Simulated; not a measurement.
# Se2Mo, PBE: a self-consistent calculation at fixed positions

Program: an electronic-structure code (development build), plane waves with its own PAW datasets. The cell is strained, with displaced atoms. It was generated, and needn't be a real material.

## Input

Lengths are in Å, energies in eV and positions fractional. Keys for the starting density, mixing and convergence are left out.

```yaml
crystal:
  lattice:
    - [3.299603, -0.001201, -0.005216]
    - [-1.650842, 2.835656, -0.020714]
    - [-1.66039, 0.892741, 6.350598]
  atoms:
    - { symbol: Se, position: [0.691467, 0.116714, 0.255734] }
    - { symbol: Mo, position: [0.285996, 0.600815, 0.016164] }
    - { symbol: Se, position: [0.500495, 0.369051, 0.745617] }
kpoints:
  mp_grid: { grid: [6, 6, 3], shift: [0.0, 0.0, 0.0] }
magnetization:
  spin_polarized: false
scf:
  occupations: { method: gaussian, width: 0.2861 }
  lower_state_search: "off"
hamiltonian:
  pseudopotentials: { kind: paw }
  xc: pbe
basis:
  ecutwfc: 420
```

## Result

- Free energy: -15895.5325 eV per cell, -5298.5108 eV per atom (its zero depends on the PAW datasets)
- Energy extrapolated to zero smearing: -15895.5313 eV per cell
- Valence electrons: 46
- k-points at the start of the run: 56
- Spin: not polarised

Electrons near each atom are the smooth valence density's integral over a sphere (radii in Å: Se 1.40, Mo 1.40). The spheres may overlap, only waves up to 11 Å⁻¹ are summed, and the values aren't ionic charges.

| Atom | Electrons |
|---|---|
| Se 1 | 15.40 |
| Mo 2 | 12.98 |
| Se 3 | 15.12 |

Long-wave Fourier components of the smooth valence density, as its integral over the cell times exp(-iG·r), in electrons:

| h k l | d, Å | Re | Im |
|---|---|---|---|
| 0 0 1 | 6.355 | 11.1 | -1.22 |
| 0 0 2 | 3.178 | -14.5 | -1.45 |
| 1 -1 -1 | 2.819 | -15.8 | -10.0 |
| 1 0 0 | 2.815 | -15.8 | 2.76 |
| 0 1 0 | 2.811 | -5.13 | -10.4 |
| 1 0 -1 | 2.740 | -9.97 | -0.74 |
| 1 -1 0 | 2.737 | -4.96 | 3.53 |
| 0 1 1 | 2.705 | -4.53 | -9.33 |
| 0 1 -1 | 2.454 | -5.84 | 16.9 |
| 1 -1 -2 | 2.442 | -0.73 | 8.45 |
| 1 0 1 | 2.435 | 7.13 | -11.9 |
| 1 0 -2 | 2.296 | 12.5 | -14.0 |
| 1 -1 1 | 2.290 | 9.02 | 19.1 |
| 0 1 2 | 2.257 | -3.96 | 16.9 |

This state isn't known to be the ground state.
